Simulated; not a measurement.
# SnK3, PBE: a self-consistent calculation at fixed positions

Program: an electronic-structure code (development build), plane waves with its own PAW datasets. The cell is a known structure type with other elements put in, at an estimated volume. It was generated, and needn't be a real material.

## Input

Lengths are in Å, energies in eV and positions fractional. Keys for the starting density, mixing and convergence are left out.

```yaml
crystal:
  lattice:
    - [3.486735, 0.0, 0.0]
    - [0.0, 5.596395, 0.0]
    - [0.0, 0.0, 6.043828]
  atoms:
    - { symbol: Sn, position: [0.0, 0.0, 0.97512] }
    - { symbol: K, position: [0.5, 0.0, 0.5] }
    - { symbol: K, position: [0.0, 0.5, 0.64808] }
    - { symbol: K, position: [0.5, 0.5, 0.16016] }
kpoints:
  mp_grid: { grid: [5, 3, 3], shift: [0.5, 0.5, 0.5] }
magnetization:
  spin_polarized: false
scf:
  occupations: { method: fermi_dirac }
  lower_state_search: "off"
hamiltonian:
  pseudopotentials: { kind: paw }
  xc: pbe
basis:
  ecutwfc: 420
```

## Result

- Free energy: -10635.9867 eV per cell, -2658.9967 eV per atom (its zero depends on the PAW datasets)
- Energy extrapolated to zero smearing: -10635.9401 eV per cell
- Valence electrons: 41
- k-points at the start of the run: 12
- Spin: not polarised

Electrons near each atom are the smooth valence density's integral over a sphere (radii in Å: Sn 1.40, K 1.40). The spheres may overlap, only waves up to 11 Å⁻¹ are summed, and the values aren't ionic charges.

| Atom | Electrons |
|---|---|
| Sn 1 | 12.25 |
| K 2 | 7.93 |
| K 3 | 7.93 |
| K 4 | 7.92 |

Long-wave Fourier components of the smooth valence density, as its integral over the cell times exp(-iG·r), in electrons:

| h k l | d, Å | Re | Im |
|---|---|---|---|
| 0 0 1 | 6.044 | 4.20 | 1.55 |
| 0 1 0 | 5.596 | 4.73 | 0.00 |
| 0 1 1 | 4.106 | 4.16 | 1.89 |
| 0 1 -1 | 4.106 | 4.16 | -1.89 |
| 1 0 0 | 3.487 | 3.69 | 0.00 |
| 0 0 2 | 3.022 | 8.99 | -6.89 |
| 1 0 1 | 3.020 | 7.41 | 9.58 |
| 1 0 -1 | 3.020 | 7.41 | -9.58 |
| 1 1 0 | 2.959 | 3.09 | 0.00 |
| 1 -1 0 | 2.959 | 3.09 | 0.00 |
| 0 2 0 | 2.798 | 21.5 | 0.00 |
| 0 1 2 | 2.659 | 14.4 | 10.5 |
| 0 1 -2 | 2.659 | 14.4 | -10.5 |
| 1 1 1 | 2.658 | 16.7 | -6.23 |

This state isn't known to be the ground state.
